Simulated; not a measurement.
# Ta4O10, r2SCAN: a self-consistent calculation at fixed positions

Program: an electronic-structure code (development build), plane waves with its own PAW datasets. The cell is strained, with displaced atoms. It was generated, and needn't be a real material.

## Input

Lengths are in Å, energies in eV and positions fractional. Keys for the starting density, mixing and convergence are left out.

```yaml
crystal:
  lattice:
    - [6.44223911, 2.43708419, -0.03230055]
    - [6.4424148, -2.43754698, -0.01381995]
    - [1.39185867, 0.02034835, -5.39023625]
  atoms:
    - { symbol: Ta, position: [0.39326332, 0.87694344, 0.73575609] }
    - { symbol: Ta, position: [0.11395625, 0.60992121, 0.76561071] }
    - { symbol: Ta, position: [0.60720627, 0.10798403, 0.27236104] }
    - { symbol: Ta, position: [0.90364231, 0.382964, 0.24795892] }
    - { symbol: O, position: [0.11036328, 0.89861012, 0.74523834] }
    - { symbol: O, position: [0.88839308, 0.10065554, 0.2733083] }
    - { symbol: O, position: [0.42180225, 0.34125596, 0.00546206] }
    - { symbol: O, position: [0.65291166, 0.56003549, 0.48201727] }
    - { symbol: O, position: [0.56161362, 0.64698885, 0.99803915] }
    - { symbol: O, position: [0.3092487, 0.45393244, 0.5164677] }
    - { symbol: O, position: [0.73121489, 0.88118065, 0.64444427] }
    - { symbol: O, position: [0.13506951, 0.27262863, 0.84254726] }
    - { symbol: O, position: [0.27844816, 0.11187127, 0.37730935] }
    - { symbol: O, position: [0.86260594, 0.72130186, 0.14962925] }
kpoints:
  mp_grid: { grid: [4, 4, 4], shift: [0.5, 0.5, 0.5] }
magnetization:
  spin_polarized: false
scf:
  occupations: { method: fermi_dirac }
  lower_state_search: "off"
hamiltonian:
  pseudopotentials: { kind: paw }
  xc: r2scan
basis:
  ecutwfc: 500
```

## Result

- Free energy: -45477.1815 eV per cell, -3248.3701 eV per atom (its zero depends on the PAW datasets)
- Energy extrapolated to zero smearing: -45477.1815 eV per cell
- Valence electrons: 112
- k-points at the start of the run: 32
- Spin: not polarised

Electrons near each atom are the smooth valence density's integral over a sphere (radii in Å: Ta 1.40, O 0.95). The spheres may overlap, only waves up to 11 Å⁻¹ are summed, and the values aren't ionic charges.

| Atom | Electrons |
|---|---|
| Ta 1 | 12.32 |
| Ta 2 | 12.76 |
| Ta 3 | 11.93 |
| Ta 4 | 12.38 |
| O 5 | 5.89 |
| O 6 | 5.81 |
| O 7 | 5.91 |
| O 8 | 6.05 |
| O 9 | 5.90 |
| O 10 | 6.11 |
| O 11 | 5.82 |
| O 12 | 5.79 |
| O 13 | 5.86 |
| O 14 | 5.83 |

Long-wave Fourier components of the smooth valence density, as its integral over the cell times exp(-iG·r), in electrons:

| h k l | d, Å | Re | Im |
|---|---|---|---|
| 1 1 0 | 6.232 | -11.1 | 0.14 |
| 0 0 1 | 5.385 | -3.10 | 0.65 |
| 1 1 1 | 4.707 | -1.04 | 1.55 |
| 0 1 0 | 4.543 | -1.42 | 0.75 |
| 1 0 0 | 4.537 | -0.89 | -1.76 |
| 1 0 1 | 3.653 | 26.6 | -0.34 |
| 1 1 -1 | 3.643 | 0.39 | -0.30 |
| 0 1 1 | 3.628 | -27.5 | 0.59 |
| 0 1 -1 | 3.335 | 16.4 | 0.80 |
| 1 0 -1 | 3.311 | -21.8 | -0.34 |
| 1 2 0 | 3.165 | 3.50 | 1.38 |
| 2 1 0 | 3.159 | 2.25 | 0.97 |
| 2 2 0 | 3.116 | -27.0 | -2.90 |
| 2 2 1 | 3.053 | 2.79 | -1.71 |

This state isn't known to be the ground state.
